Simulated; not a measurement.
# Ca2Mn2Bi4, PBE: a self-consistent calculation at fixed positions

Program: an electronic-structure code (development build), plane waves with its own PAW datasets. The cell is strained, with displaced atoms. It was generated, and needn't be a real material.

## Input

Lengths are in Å, energies in eV and positions fractional. Keys for the starting density, mixing and convergence are left out.

```yaml
crystal:
  lattice:
    - [4.439447, -0.101086, 0.028335]
    - [-0.101086, 4.50351, -0.02032]
    - [0.069768, -0.050033, 11.175127]
  atoms:
    - { symbol: Ca, position: [0.998187, 0.508684, 0.717022] }
    - { symbol: Ca, position: [0.512929, 0.014393, 0.272751] }
    - { symbol: Mn, position: [0.997404, 0.011698, 0.012642] }
    - { symbol: Mn, position: [0.446774, 0.473743, 0.997359] }
    - { symbol: Bi, position: [0.072506, 0.976715, 0.524924] }
    - { symbol: Bi, position: [0.505142, 0.537114, 0.484151] }
    - { symbol: Bi, position: [0.965528, 0.493198, 0.160642] }
    - { symbol: Bi, position: [0.466414, 0.015536, 0.841121] }
kpoints:
  mp_grid: { grid: [4, 4, 2], shift: [0.0, 0.0, 0.5] }
magnetization:
  spin_polarized: false
scf:
  occupations: { method: fermi_dirac }
  lower_state_search: "off"
hamiltonian:
  pseudopotentials: { kind: paw }
  xc: pbe
basis:
  ecutwfc: 420
```

## Result

- Free energy: -61016.5449 eV per cell, -7627.0681 eV per atom (its zero depends on the PAW datasets)
- Energy extrapolated to zero smearing: -61016.3609 eV per cell
- Valence electrons: 110
- k-points at the start of the run: 16
- Spin: not polarised

Electrons near each atom are the smooth valence density's integral over a sphere (radii in Å: Ca 1.40, Mn 1.40, Bi 1.40). The spheres may overlap, only waves up to 11 Å⁻¹ are summed, and the values aren't ionic charges.

| Atom | Electrons |
|---|---|
| Ca 1 | 8.42 |
| Ca 2 | 8.40 |
| Mn 3 | 14.12 |
| Mn 4 | 14.12 |
| Bi 5 | 12.96 |
| Bi 6 | 12.95 |
| Bi 7 | 12.96 |
| Bi 8 | 12.92 |

Long-wave Fourier components of the smooth valence density, as its integral over the cell times exp(-iG·r), in electrons:

| h k l | d, Å | Re | Im |
|---|---|---|---|
| 0 0 1 | 11.174 | 12.9 | -0.30 |
| 0 0 2 | 5.587 | 24.7 | -3.88 |
| 0 1 0 | 4.500 | 0.25 | -0.64 |
| 1 0 0 | 4.436 | -0.38 | -7.64 |
| 0 1 -1 | 4.187 | 1.11 | -13.1 |
| 0 1 1 | 4.162 | -0.04 | -2.24 |
| 1 0 1 | 4.140 | 6.28 | -1.87 |
| 1 0 -1 | 4.106 | -3.85 | 2.45 |
| 0 0 3 | 3.725 | -7.42 | 0.30 |
| 0 1 -2 | 3.519 | -0.87 | -12.8 |
| 1 0 2 | 3.495 | 1.70 | -34.7 |
| 0 1 2 | 3.490 | 0.50 | 15.5 |
| 1 0 -2 | 3.453 | -2.81 | 19.1 |
| 1 -1 0 | 3.233 | 8.58 | -4.87 |

This state isn't known to be the ground state.
